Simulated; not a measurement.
# Cs2Nb2O6, a composed functional: a self-consistent calculation at fixed positions

Program: an electronic-structure code (development build), plane waves with its own PAW datasets. The cell is a known structure type with other elements put in, at an estimated volume. It was generated, and needn't be a real material.

## Input

Lengths are in Å, energies in eV and positions fractional. Keys for the starting density, mixing and convergence are left out.

```yaml
crystal:
  lattice:
    - [3.09437913, 5.35962067, 0.0]
    - [-3.09437913, 5.35962067, 0.0]
    - [0.0, -3.57307716, 5.4479969]
  atoms:
    - { symbol: Cs, position: [0.2885, 0.2885, 0.8655] }
    - { symbol: Cs, position: [0.7885, 0.7885, 0.3655] }
    - { symbol: Nb, position: [0.0127, 0.0127, 0.0381] }
    - { symbol: Nb, position: [0.5127, 0.5127, 0.5381] }
    - { symbol: O, position: [0.1406, 0.3621, 0.2499] }
    - { symbol: O, position: [0.7472, 0.1406, 0.2499] }
    - { symbol: O, position: [0.3621, 0.7472, 0.2499] }
    - { symbol: O, position: [0.2472, 0.8621, 0.7499] }
    - { symbol: O, position: [0.8621, 0.6406, 0.7499] }
    - { symbol: O, position: [0.6406, 0.2472, 0.7499] }
kpoints:
  mp_grid: { grid: [4, 4, 4], shift: [0.0, 0.0, 0.5] }
magnetization:
  spin_polarized: false
scf:
  occupations: { method: fermi_dirac, width: 0.0687 }
  lower_state_search: "off"
hamiltonian:
  pseudopotentials: { kind: paw }
  xc:
    exchange: { pbe: { weight: 1.0, kappa: 0.565, mu: 0.1946 } }
    correlation: { pbe: { weight: 1.0, beta: 0.0638 } }
basis:
  ecutwfc: 420
```

## Result

- Free energy: -23733.7920 eV per cell, -2373.3792 eV per atom (its zero depends on the PAW datasets)
- Energy extrapolated to zero smearing: -23733.7914 eV per cell
- Valence electrons: 80
- k-points at the start of the run: 10
- Spin: not polarised

Electrons near each atom are the smooth valence density's integral over a sphere (radii in Å: Cs 1.40, Nb 1.40, O 0.95). The spheres may overlap, only waves up to 11 Å⁻¹ are summed, and the values aren't ionic charges.

| Atom | Electrons |
|---|---|
| Cs 1 | 6.84 |
| Cs 2 | 6.84 |
| Nb 3 | 10.67 |
| Nb 4 | 10.67 |
| O 5 | 5.48 |
| O 6 | 5.48 |
| O 7 | 5.48 |
| O 8 | 5.48 |
| O 9 | 5.48 |
| O 10 | 5.48 |

Long-wave Fourier components of the smooth valence density, as its integral over the cell times exp(-iG·r), in electrons:

| h k l | d, Å | Re | Im |
|---|---|---|---|
| 1 1 0 | 4.482 | 13.9 | 2.39 |
| 0 1 -1 | 4.482 | 13.9 | -2.39 |
| 1 0 -1 | 4.482 | 13.9 | -2.39 |
| 0 1 1 | 3.249 | 12.3 | -10.0 |
| 1 1 -2 | 3.249 | 12.3 | 10.0 |
| 1 0 1 | 3.249 | 12.3 | -10.0 |
| 1 2 -1 | 3.094 | 7.58 | 0.00 |
| 2 1 -1 | 3.094 | 7.58 | 0.00 |
| 1 -1 0 | 3.094 | 7.58 | 0.00 |
| 0 0 2 | 2.724 | -15.0 | -0.84 |
| 1 2 0 | 2.691 | 18.6 | 0.09 |
| 1 2 -2 | 2.691 | -18.6 | 0.09 |
| 2 1 0 | 2.691 | -18.6 | -0.09 |
| 2 1 -2 | 2.691 | 18.6 | -0.09 |

This state isn't known to be the ground state.
